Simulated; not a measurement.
# F6PtMn, PBE: a self-consistent calculation at fixed positions

Program: an electronic-structure code (development build), plane waves with its own PAW datasets. The cell is disordered. It was generated, and needn't be a real material.

## Input

Lengths are in Å, energies in eV and positions fractional. Keys for the starting density, mixing and convergence are left out.

```yaml
crystal:
  lattice:
    - [4.129405, 0.076998, 0.056304]
    - [0.859156, 5.147483, -0.708982]
    - [-0.396109, 0.777031, 5.484513]
  atoms:
    - { symbol: F, position: [0.417283, 0.609551, 0.442641] }
    - { symbol: F, position: [0.768372, 0.29784, 0.531443] }
    - { symbol: F, position: [0.895992, 0.65791, 0.487964] }
    - { symbol: F, position: [0.085364, 0.721157, 0.169046] }
    - { symbol: F, position: [0.374995, 0.345376, 0.74358] }
    - { symbol: F, position: [0.527327, 0.004563, 0.430294] }
    - { symbol: Pt, position: [0.966164, 0.246661, 0.083815] }
    - { symbol: Mn, position: [0.54712, 0.80269, 0.874507] }
kpoints:
  mp_grid: { grid: [5, 4, 3], shift: [0.0, 0.0, 0.0] }
magnetization:
  spin_polarized: false
scf:
  occupations: { method: fermi_dirac }
  lower_state_search: "off"
hamiltonian:
  pseudopotentials: { kind: paw }
  xc: pbe
basis:
  ecutwfc: 420
```

## Result

- Free energy: -21249.4937 eV per cell, -2656.1867 eV per atom (its zero depends on the PAW datasets)
- Energy extrapolated to zero smearing: -21249.0922 eV per cell
- Valence electrons: 75
- k-points at the start of the run: 31
- Spin: not polarised

Electrons near each atom are the smooth valence density's integral over a sphere (radii in Å: F 0.96, Pt 1.40, Mn 1.40). The spheres may overlap, only waves up to 11 Å⁻¹ are summed, and the values aren't ionic charges.

| Atom | Electrons |
|---|---|
| F 1 | 6.42 |
| F 2 | 6.42 |
| F 3 | 6.43 |
| F 4 | 6.49 |
| F 5 | 6.48 |
| F 6 | 6.44 |
| Pt 7 | 16.23 |
| Mn 8 | 13.36 |

Long-wave Fourier components of the smooth valence density, as its integral over the cell times exp(-iG·r), in electrons:

| h k l | d, Å | Re | Im |
|---|---|---|---|
| 0 0 1 | 5.545 | 0.28 | -1.87 |
| 0 1 0 | 5.181 | -4.26 | 1.28 |
| 1 0 0 | 4.057 | -3.03 | 6.48 |
| 0 1 1 | 3.790 | 5.04 | -4.15 |
| 0 1 -1 | 3.782 | 7.49 | -2.15 |
| 1 1 0 | 3.515 | -2.95 | -9.83 |
| 1 0 -1 | 3.363 | 10.7 | 13.5 |
| 1 0 1 | 3.192 | 8.46 | -20.9 |
| 1 1 -1 | 3.033 | -1.35 | -6.02 |
| 1 -1 0 | 2.948 | -8.76 | 14.9 |
| 1 1 1 | 2.909 | -0.52 | -18.4 |
| 0 0 2 | 2.772 | 14.1 | 2.41 |
| 1 -1 -1 | 2.648 | 6.30 | 4.84 |
| 0 2 0 | 2.591 | -23.2 | 1.38 |

This state isn't known to be the ground state.
